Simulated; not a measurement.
# BaIrO3, r2SCAN with spin-orbit coupling: a self-consistent calculation at fixed positions

Program: an electronic-structure code (development build), plane waves with its own PAW datasets. The cell is strained, with displaced atoms. It was generated, and needn't be a real material.

## Input

Lengths are in Å, energies in eV and positions fractional. Keys for the starting density, mixing and convergence are left out.

```yaml
crystal:
  lattice:
    - [4.068774, 0.004683, -0.004731]
    - [0.004683, 4.09953, 0.012359]
    - [-0.004731, 0.012359, 4.094081]
  atoms:
    - { symbol: Ba, position: [0.46438, 0.444562, 0.478427] }
    - { symbol: Ir, position: [0.952799, 0.022856, 0.966437] }
    - { symbol: O, position: [0.948306, 0.461786, 0.018731] }
    - { symbol: O, position: [0.48678, 0.064244, 0.018311] }
    - { symbol: O, position: [0.993178, 0.035188, 0.543619] }
kpoints:
  mp_grid: { grid: [5, 5, 5], shift: [0.0, 0.5, 0.5] }
magnetization:
  noncollinear: true
  spin_orbit: true
scf:
  occupations: { method: fermi_dirac }
hamiltonian:
  pseudopotentials: { kind: paw_fr }
  xc: r2scan
basis:
  ecutwfc: 500
```

## Result

- Free energy: -19579.8895 eV per cell, -3915.9779 eV per atom (its zero depends on the PAW datasets)
- Energy extrapolated to zero smearing: -19579.8423 eV per cell
- Valence electrons: 45
- k-points at the start of the run: 63
- Spin: spinor wavefunctions, with every site's spin moment under 0.01 μB

Electrons near each atom are the smooth valence density's integral over a sphere (radii in Å: Ba 1.40, Ir 1.40, O 0.95). The spheres may overlap, only waves up to 11 Å⁻¹ are summed, and the values aren't ionic charges.

| Atom | Electrons |
|---|---|
| Ba 1 | 7.45 |
| Ir 2 | 16.86 |
| O 3 | 5.80 |
| O 4 | 5.77 |
| O 5 | 5.88 |

Long-wave Fourier components of the smooth valence density, as its integral over the cell times exp(-iG·r), in electrons:

| h k l | d, Å | Re | Im |
|---|---|---|---|
| 0 1 0 | 4.099 | 11.9 | -8.02 |
| 0 0 1 | 4.094 | 12.1 | 2.02 |
| 1 0 0 | 4.069 | 11.4 | 3.82 |
| 0 1 1 | 2.906 | 7.91 | 1.54 |
| 1 1 0 | 2.891 | 8.44 | 1.43 |
| 1 0 -1 | 2.889 | 8.06 | 0.73 |
| 0 1 -1 | 2.888 | 7.62 | -5.62 |
| 1 -1 0 | 2.885 | 7.65 | 2.31 |
| 1 0 1 | 2.883 | 6.76 | 7.74 |
| 1 -1 -1 | 2.365 | -4.39 | -2.59 |
| 1 1 1 | 2.365 | -4.53 | 3.07 |
| 1 1 -1 | 2.359 | -4.45 | -3.20 |
| 1 -1 1 | 2.352 | -6.86 | 3.34 |
| 0 2 0 | 2.050 | 14.3 | -3.10 |

This state isn't known to be the ground state.
